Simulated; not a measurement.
# Br6Ge2, PBEsol: a self-consistent calculation at fixed positions

Program: an electronic-structure code (development build), plane waves with its own PAW datasets. The cell is a known structure type with other elements put in, then strained and with its atoms displaced. It was generated, and needn't be a real material.

## Input

Lengths are in Å, energies in eV and positions fractional. Keys for the starting density, mixing and convergence are left out.

```yaml
crystal:
  lattice:
    - [-0.018792, 7.338778, 0.068017]
    - [6.39468, -3.685766, -0.007774]
    - [-2.023695, 3.617677, -6.082244]
  atoms:
    - { symbol: Br, position: [0.742759, 0.991807, 0.990875] }
    - { symbol: Br, position: [0.262866, 0.003307, 0.002596] }
    - { symbol: Br, position: [0.300841, 0.166907, 0.555853] }
    - { symbol: Br, position: [0.685293, 0.824528, 0.450112] }
    - { symbol: Br, position: [0.179812, 0.556718, 0.20281] }
    - { symbol: Br, position: [0.813772, 0.441818, 0.807762] }
    - { symbol: Ge, position: [0.342587, 0.910633, 0.225721] }
    - { symbol: Ge, position: [0.663661, 0.085624, 0.766246] }
kpoints:
  mp_grid: { grid: [3, 3, 3], shift: [0.5, 0.0, 0.0] }
magnetization:
  spin_polarized: false
scf:
  occupations: { method: methfessel_paxton, width: 0.0403 }
  lower_state_search: "off"
hamiltonian:
  pseudopotentials: { kind: paw }
  xc: pbesol
basis:
  ecutwfc: 420
```

## Result

- Free energy: -24927.5421 eV per cell, -3115.9428 eV per atom (its zero depends on the PAW datasets)
- Energy extrapolated to zero smearing: -24927.5417 eV per cell
- Valence electrons: 70
- k-points at the start of the run: 14
- Spin: not polarised

Electrons near each atom are the smooth valence density's integral over a sphere (radii in Å: Br 1.40, Ge 1.40). The spheres may overlap, only waves up to 11 Å⁻¹ are summed, and the values aren't ionic charges.

| Atom | Electrons |
|---|---|
| Br 1 | 6.11 |
| Br 2 | 6.11 |
| Br 3 | 6.10 |
| Br 4 | 6.15 |
| Br 5 | 6.13 |
| Br 6 | 6.13 |
| Ge 7 | 13.21 |
| Ge 8 | 13.26 |

Long-wave Fourier components of the smooth valence density, as its integral over the cell times exp(-iG·r), in electrons:

| h k l | d, Å | Re | Im |
|---|---|---|---|
| 0 0 1 | 6.107 | 7.35 | 0.39 |
| 0 1 0 | 6.056 | 27.0 | 0.50 |
| 1 0 0 | 6.016 | -13.3 | 0.15 |
| 1 -1 1 | 5.978 | -13.6 | 0.06 |
| 1 -1 0 | 5.291 | -22.3 | 0.67 |
| 0 1 -1 | 5.203 | -13.6 | -0.52 |
| 1 0 1 | 5.197 | -23.6 | 0.16 |
| 0 1 1 | 3.748 | 20.0 | 0.75 |
| 1 0 -1 | 3.730 | 24.1 | -0.28 |
| 1 -2 1 | 3.689 | -9.37 | 0.25 |
| 1 -1 2 | 3.679 | 23.1 | -0.11 |
| 1 1 0 | 3.674 | -9.04 | -0.53 |
| 2 -1 1 | 3.669 | 28.8 | 0.02 |
| 1 -1 -1 | 3.209 | -4.80 | -0.83 |

This state isn't known to be the ground state.
